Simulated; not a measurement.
# MnO3Y, PBEsol +U: a self-consistent calculation at fixed positions

Program: an electronic-structure code (development build), plane waves with its own PAW datasets. The cell is a known structure type with other elements put in, at an estimated volume. It was generated, and needn't be a real material.

## Input

Lengths are in Å, energies in eV and positions fractional. Keys for the starting density, mixing and convergence are left out.

```yaml
crystal:
  lattice:
    - [4.03400925, 0.0, 0.0]
    - [0.0, 4.03400925, 0.0]
    - [0.0, 0.0, 4.03400925]
  atoms:
    - { symbol: Mn, position: [0.0, 0.0, 0.0], spin: 4.0 }
    - { symbol: O, position: [0.5, 0.0, 0.0] }
    - { symbol: O, position: [0.0, 0.5, 0.0] }
    - { symbol: O, position: [0.0, 0.0, 0.5] }
    - { symbol: "Y", position: [0.5, 0.5, 0.5] }
kpoints:
  mp_grid: { grid: [5, 5, 5], shift: [0.5, 0.5, 0.5] }
magnetization:
  spin_polarized: true
scf:
  occupations: { method: fermi_dirac, width: 0.0429 }
hamiltonian:
  pseudopotentials: { kind: paw }
  xc: pbesol
  hubbard:
    projectors: all-electron-ortho-atomic
    sites: [{ species: Mn, l: d, u_eff: 1.92 }]
basis:
  ecutwfc: 420
```

## Result

- Free energy: -9349.0424 eV per cell, -1869.8085 eV per atom (its zero depends on the PAW datasets)
- Energy extrapolated to zero smearing: -9349.0403 eV per cell
- Valence electrons: 44
- k-points at the start of the run: 10
- Spin: collinear
- Total spin moment of the cell: about 4.0 μB

Electrons near each atom are the smooth valence density's integral over a sphere (radii in Å: Mn 1.40, O 0.95, Y 1.40). The spheres may overlap, only waves up to 11 Å⁻¹ are summed, and the values aren't ionic charges. The spin moments are the program's own, from other spheres that don't overlap.

| Atom | Electrons | Spin moment, μB |
|---|---|---|
| Mn 1 | 14.91 | 3.44 |
| O 2 | 5.60 | 0.00 |
| O 3 | 5.60 | 0.00 |
| O 4 | 5.60 | 0.00 |
| Y 5 | 8.45 | 0.02 |

Eigenvalues of the Hubbard occupation matrices (spin up; spin down):

- Mn 1 3d: 0.76 0.76 0.99 0.99 0.99; 0.08 0.08 0.08 0.20 0.20

Long-wave Fourier components of the smooth valence density, as the integral over the cell of the density times exp(-iG·r), in electrons:

| h k l | d, Å | Re | Im |
|---|---|---|---|
| 0 0 1 | 4.034 | 10.3 | 0.00 |
| 0 1 0 | 4.034 | 10.3 | 0.00 |
| 1 0 0 | 4.034 | 10.3 | 0.00 |
| 0 1 1 | 2.853 | 10.4 | 0.00 |
| 0 1 -1 | 2.853 | 10.4 | 0.00 |
| 1 0 1 | 2.853 | 10.4 | 0.00 |
| 1 0 -1 | 2.853 | 10.4 | 0.00 |
| 1 1 0 | 2.853 | 10.4 | 0.00 |
| 1 -1 0 | 2.853 | 10.4 | 0.00 |
| 1 1 1 | 2.329 | -5.95 | 0.00 |
| 1 1 -1 | 2.329 | -5.95 | 0.00 |
| 1 -1 1 | 2.329 | -5.95 | 0.00 |
| 1 -1 -1 | 2.329 | -5.95 | 0.00 |
| 0 0 2 | 2.017 | 19.5 | 0.00 |

This state isn't known to be the ground state.
